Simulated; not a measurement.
# Sr2Mo2O8N, PBE: a self-consistent calculation at fixed positions

Program: an electronic-structure code (development build), plane waves with its own PAW datasets. The cell is a crystal's, with a point defect. It was generated, and needn't be a real material.

## Input

Lengths are in Å, energies in eV and positions fractional. Keys for the starting density, mixing and convergence are left out.

```yaml
crystal:
  lattice:
    - [0.033731, 5.323697, 0.147623]
    - [5.377247, 0.033731, -0.048666]
    - [2.759761, 2.514089, -5.807712]
  atoms:
    - { symbol: Sr, position: [0.853015, 0.635972, 0.773361] }
    - { symbol: Sr, position: [0.159424, 0.3936, 0.26643] }
    - { symbol: Mo, position: [0.380348, 0.129284, 0.770401] }
    - { symbol: Mo, position: [0.625842, 0.889321, 0.247354] }
    - { symbol: O, position: [0.16508, 0.246704, 0.9656] }
    - { symbol: O, position: [0.826396, 0.972418, 0.388945] }
    - { symbol: O, position: [0.407311, 0.773983, 0.925225] }
    - { symbol: O, position: [0.29093, 0.660991, 0.428835] }
    - { symbol: O, position: [0.823743, 0.674923, 0.125132] }
    - { symbol: O, position: [0.249184, 0.11721, 0.539896] }
    - { symbol: O, position: [0.571042, 0.203213, 0.078556] }
    - { symbol: O, position: [0.698633, 0.340858, 0.605835] }
    - { symbol: "N", position: [0.307939, 0.519933, 0.837802] }
kpoints:
  mp_grid: { grid: [4, 4, 3], shift: [0.5, 0.5, 0.0] }
magnetization:
  spin_polarized: false
scf:
  occupations: { method: methfessel_paxton, width: 0.0658 }
  lower_state_search: "off"
hamiltonian:
  pseudopotentials: { kind: paw }
  xc: pbe
total_charge: -1
basis:
  ecutwfc: 420
```

## Result

- Free energy: -21915.7988 eV per cell, -1685.8307 eV per atom (its zero depends on the PAW datasets)
- Energy extrapolated to zero smearing: -21915.7988 eV per cell
- Valence electrons: 102
- k-points at the start of the run: 24
- Spin: not polarised

Electrons near each atom are the smooth valence density's integral over a sphere (radii in Å: Sr 1.40, Mo 1.40, O 0.95, N 1.02). The spheres may overlap, only waves up to 11 Å⁻¹ are summed, and the values aren't ionic charges.

| Atom | Electrons |
|---|---|
| Sr 1 | 8.15 |
| Sr 2 | 8.43 |
| Mo 3 | 14.15 |
| Mo 4 | 14.15 |
| O 5 | 5.98 |
| O 6 | 5.70 |
| O 7 | 5.79 |
| O 8 | 5.69 |
| O 9 | 5.74 |
| O 10 | 5.72 |
| O 11 | 5.86 |
| O 12 | 5.77 |
| N 13 | 5.05 |

Long-wave Fourier components of the smooth valence density, as its integral over the cell times exp(-iG·r), in electrons:

| h k l | d, Å | Re | Im |
|---|---|---|---|
| 0 0 1 | 5.850 | 4.28 | -0.34 |
| 1 0 0 | 4.946 | -13.6 | -5.34 |
| 0 1 1 | 4.920 | 6.40 | -3.85 |
| 0 1 0 | 4.851 | 4.48 | -2.44 |
| 1 0 1 | 4.742 | 7.53 | -4.97 |
| 1 1 1 | 3.806 | -1.80 | 2.75 |
| 1 -1 0 | 3.755 | 2.26 | 2.19 |
| 1 -1 -1 | 3.239 | -23.2 | 0.16 |
| 1 0 -1 | 3.232 | -15.1 | 2.96 |
| 1 1 0 | 3.230 | -22.8 | 4.85 |
| 0 1 2 | 3.185 | -9.61 | -3.91 |
| 1 1 2 | 3.152 | 20.3 | -4.49 |
| 0 1 -1 | 3.129 | -12.0 | 5.50 |
| 1 -1 1 | 3.087 | 23.5 | -1.12 |

This state isn't known to be the ground state.
